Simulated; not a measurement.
# Nb2O10P2, a composed functional: a self-consistent calculation at fixed positions

Program: an electronic-structure code (development build), plane waves with its own PAW datasets. The cell matches entry 1517722 of the Crystallography Open Database, at 0.968 times its volume per atom.

## Input

Lengths are in Å, energies in eV and positions fractional. Keys for the starting density, mixing and convergence are left out.

```yaml
crystal:
  lattice:
    - [6.32165499, 0.0, 0.0]
    - [0.0, 6.32165499, 0.0]
    - [0.0, 0.0, 4.06171626]
  atoms:
    - { symbol: Nb, position: [0.25, 0.25, 0.7824] }
    - { symbol: Nb, position: [0.75, 0.75, 0.2176] }
    - { symbol: O, position: [0.25, 0.25, 0.2077] }
    - { symbol: O, position: [0.75, 0.75, 0.7923] }
    - { symbol: P, position: [0.25, 0.75, 0.5] }
    - { symbol: P, position: [0.75, 0.25, 0.5] }
    - { symbol: O, position: [0.7731, 0.4446, 0.2861] }
    - { symbol: O, position: [0.0554, 0.7731, 0.2861] }
    - { symbol: O, position: [0.7269, 0.0554, 0.2861] }
    - { symbol: O, position: [0.4446, 0.7269, 0.2861] }
    - { symbol: O, position: [0.2269, 0.5554, 0.7139] }
    - { symbol: O, position: [0.9446, 0.2269, 0.7139] }
    - { symbol: O, position: [0.2731, 0.9446, 0.7139] }
    - { symbol: O, position: [0.5554, 0.2731, 0.7139] }
kpoints:
  mp_grid: { grid: [3, 3, 5], shift: [0.5, 0.5, 0.5] }
magnetization:
  spin_polarized: false
scf:
  occupations: { method: fermi_dirac }
  lower_state_search: "off"
hamiltonian:
  pseudopotentials: { kind: paw }
  xc:
    exchange: { pbe: { weight: 1.0, kappa: 1.171, mu: 0.1099 } }
    correlation: pbe
basis:
  ecutwfc: 420
```

## Result

- Free energy: -16025.9908 eV per cell, -1144.7136 eV per atom (its zero depends on the PAW datasets)
- Energy extrapolated to zero smearing: -16025.9908 eV per cell
- Valence electrons: 96
- k-points at the start of the run: 9
- Spin: not polarised

Electrons near each atom are the smooth valence density's integral over a sphere (radii in Å: Nb 1.40, O 0.95, P 1.39). The spheres may overlap, only waves up to 11 Å⁻¹ are summed, and the values aren't ionic charges.

| Atom | Electrons |
|---|---|
| Nb 1 | 12.49 |
| Nb 2 | 12.49 |
| O 3 | 5.78 |
| O 4 | 5.78 |
| P 5 | 10.25 |
| P 6 | 10.25 |
| O 7 | 5.97 |
| O 8 | 5.97 |
| O 9 | 5.97 |
| O 10 | 5.97 |
| O 11 | 5.97 |
| O 12 | 5.97 |
| O 13 | 5.97 |
| O 14 | 5.97 |

Long-wave Fourier components of the smooth valence density, as its integral over the cell times exp(-iG·r), in electrons:

| h k l | d, Å | Re | Im |
|---|---|---|---|
| 1 1 0 | 4.470 | -8.87 | 0.00 |
| 1 -1 0 | 4.470 | 8.87 | 0.00 |
| 0 0 1 | 4.062 | -8.02 | 0.00 |
| 0 1 1 | 3.417 | 17.5 | 0.00 |
| 0 1 -1 | 3.417 | -17.5 | 0.00 |
| 1 0 1 | 3.417 | 17.5 | 0.00 |
| 1 0 -1 | 3.417 | -17.5 | 0.00 |
| 0 2 0 | 3.161 | -30.0 | 0.00 |
| 2 0 0 | 3.161 | -30.0 | 0.00 |
| 1 1 1 | 3.006 | -10.8 | 0.00 |
| 1 1 -1 | 3.006 | -10.8 | 0.00 |
| 1 -1 1 | 3.006 | 10.8 | 0.00 |
| 1 -1 -1 | 3.006 | 10.8 | 0.00 |
| 0 2 1 | 2.494 | -1.81 | 0.00 |

This state isn't known to be the ground state.
